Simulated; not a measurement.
# AgLi2Pb, PBE: a self-consistent calculation at fixed positions

Program: an electronic-structure code (development build), plane waves with its own PAW datasets. The cell matches entry 1509444 of the Crystallography Open Database, at 1.005 times its volume per atom.

## Input

Lengths are in Å, energies in eV and positions fractional. Keys for the starting density, mixing and convergence are left out.

```yaml
crystal:
  lattice:
    - [0.0, 3.344769, 3.344769]
    - [3.344769, 0.0, 3.344769]
    - [3.344769, 3.344769, 0.0]
  atoms:
    - { symbol: Ag, position: [0.75, 0.75, 0.75] }
    - { symbol: Li, position: [0.25, 0.25, 0.25] }
    - { symbol: Pb, position: [0.0, 0.0, 0.0] }
    - { symbol: Li, position: [0.5, 0.5, 0.5] }
kpoints:
  mp_grid: { grid: [5, 5, 5], shift: [0.0, 0.0, 0.0] }
magnetization:
  spin_polarized: false
scf:
  occupations: { method: fermi_dirac }
  lower_state_search: "off"
hamiltonian:
  pseudopotentials: { kind: paw }
  xc: pbe
basis:
  ecutwfc: 420
```

## Result

- Free energy: -19907.4925 eV per cell, -4976.8731 eV per atom (its zero depends on the PAW datasets)
- Energy extrapolated to zero smearing: -19907.4757 eV per cell
- Valence electrons: 39
- k-points at the start of the run: 10
- Spin: not polarised

Electrons near each atom are the smooth valence density's integral over a sphere (radii in Å: Ag 1.40, Li 1.40, Pb 1.40). The spheres may overlap, only waves up to 11 Å⁻¹ are summed, and the values aren't ionic charges.

| Atom | Electrons |
|---|---|
| Ag 1 | 18.09 |
| Li 2 | 2.66 |
| Pb 3 | 12.14 |
| Li 4 | 2.60 |

Long-wave Fourier components of the smooth valence density, as the integral over the cell of the density times exp(-iG·r), in electrons:

| h k l | d, Å | Re | Im |
|---|---|---|---|
| 0 1 0 | 3.862 | 7.26 | 12.6 |
| 1 0 0 | 3.862 | 7.26 | 12.6 |
| 1 1 1 | 3.862 | 7.26 | -12.6 |
| 0 0 1 | 3.862 | 7.26 | 12.6 |
| 0 1 1 | 3.345 | -5.25 | 0.00 |
| 1 0 1 | 3.345 | -5.25 | 0.00 |
| 1 1 0 | 3.345 | -5.25 | 0.00 |
| 1 2 1 | 2.365 | 18.9 | 0.00 |
| 2 1 1 | 2.365 | 18.9 | 0.00 |
| 1 1 2 | 2.365 | 18.9 | 0.00 |
| 1 -1 0 | 2.365 | 18.9 | 0.00 |
| 0 1 -1 | 2.365 | 18.9 | 0.00 |
| 1 0 -1 | 2.365 | 18.9 | 0.00 |
| 0 2 1 | 2.017 | 2.79 | -6.93 |

This state isn't known to be the ground state.
